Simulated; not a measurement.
# O4Zr2, a composed functional: a self-consistent calculation at fixed positions

Program: an electronic-structure code (development build), plane waves with its own PAW datasets. The cell matches entry 1539831 of the Crystallography Open Database, at 1.003 times its volume per atom.

## Input

Lengths are in Å, energies in eV and positions fractional. Keys for the starting density, mixing and convergence are left out.

```yaml
crystal:
  lattice:
    - [3.59497052, 0.0, 0.0]
    - [0.0, 3.59497052, 0.0]
    - [0.0, 0.0, 5.1838602]
  atoms:
    - { symbol: O, position: [0.25, 0.25, 0.454] }
    - { symbol: O, position: [0.25, 0.25, 0.954] }
    - { symbol: O, position: [0.75, 0.75, 0.546] }
    - { symbol: O, position: [0.75, 0.75, 0.046] }
    - { symbol: Zr, position: [0.75, 0.25, 0.25] }
    - { symbol: Zr, position: [0.25, 0.75, 0.75] }
kpoints:
  mp_grid: { grid: [5, 5, 4], shift: [0.5, 0.5, 0.5] }
magnetization:
  spin_polarized: false
scf:
  occupations: { method: methfessel_paxton, width: 0.0308 }
  lower_state_search: "off"
hamiltonian:
  pseudopotentials: { kind: paw }
  xc:
    exchange: { pbe: { weight: 1.0, kappa: 0.827, mu: 0.11 } }
    correlation: pbesol
basis:
  ecutwfc: 420
```

## Result

- Free energy: -10488.5650 eV per cell, -1748.0942 eV per atom (its zero depends on the PAW datasets)
- Energy extrapolated to zero smearing: -10488.5650 eV per cell
- Valence electrons: 48
- k-points at the start of the run: 12
- Spin: not polarised

Electrons near each atom are the smooth valence density's integral over a sphere (radii in Å: O 0.95, Zr 1.40). The spheres may overlap, only waves up to 11 Å⁻¹ are summed, and the values aren't ionic charges.

| Atom | Electrons |
|---|---|
| O 1 | 5.77 |
| O 2 | 5.77 |
| O 3 | 5.77 |
| O 4 | 5.77 |
| Zr 5 | 10.30 |
| Zr 6 | 10.30 |

Long-wave Fourier components of the smooth valence density, as its integral over the cell times exp(-iG·r), in electrons:

| h k l | d, Å | Re | Im |
|---|---|---|---|
| 0 1 1 | 2.954 | -11.5 | 0.00 |
| 0 1 -1 | 2.954 | 11.5 | 0.00 |
| 1 0 1 | 2.954 | 11.5 | 0.00 |
| 1 0 -1 | 2.954 | -11.5 | 0.00 |
| 0 0 2 | 2.592 | 3.80 | 0.00 |
| 1 1 0 | 2.542 | -6.53 | 0.00 |
| 1 -1 0 | 2.542 | 6.53 | 0.00 |
| 0 1 2 | 2.103 | 7.17 | 0.00 |
| 0 1 -2 | 2.103 | -7.17 | 0.00 |
| 1 0 2 | 2.103 | 7.17 | 0.00 |
| 1 0 -2 | 2.103 | -7.17 | 0.00 |
| 1 1 2 | 1.815 | -13.9 | 0.00 |
| 1 1 -2 | 1.815 | -13.9 | 0.00 |
| 1 -1 2 | 1.815 | 13.9 | 0.00 |

This state isn't known to be the ground state.
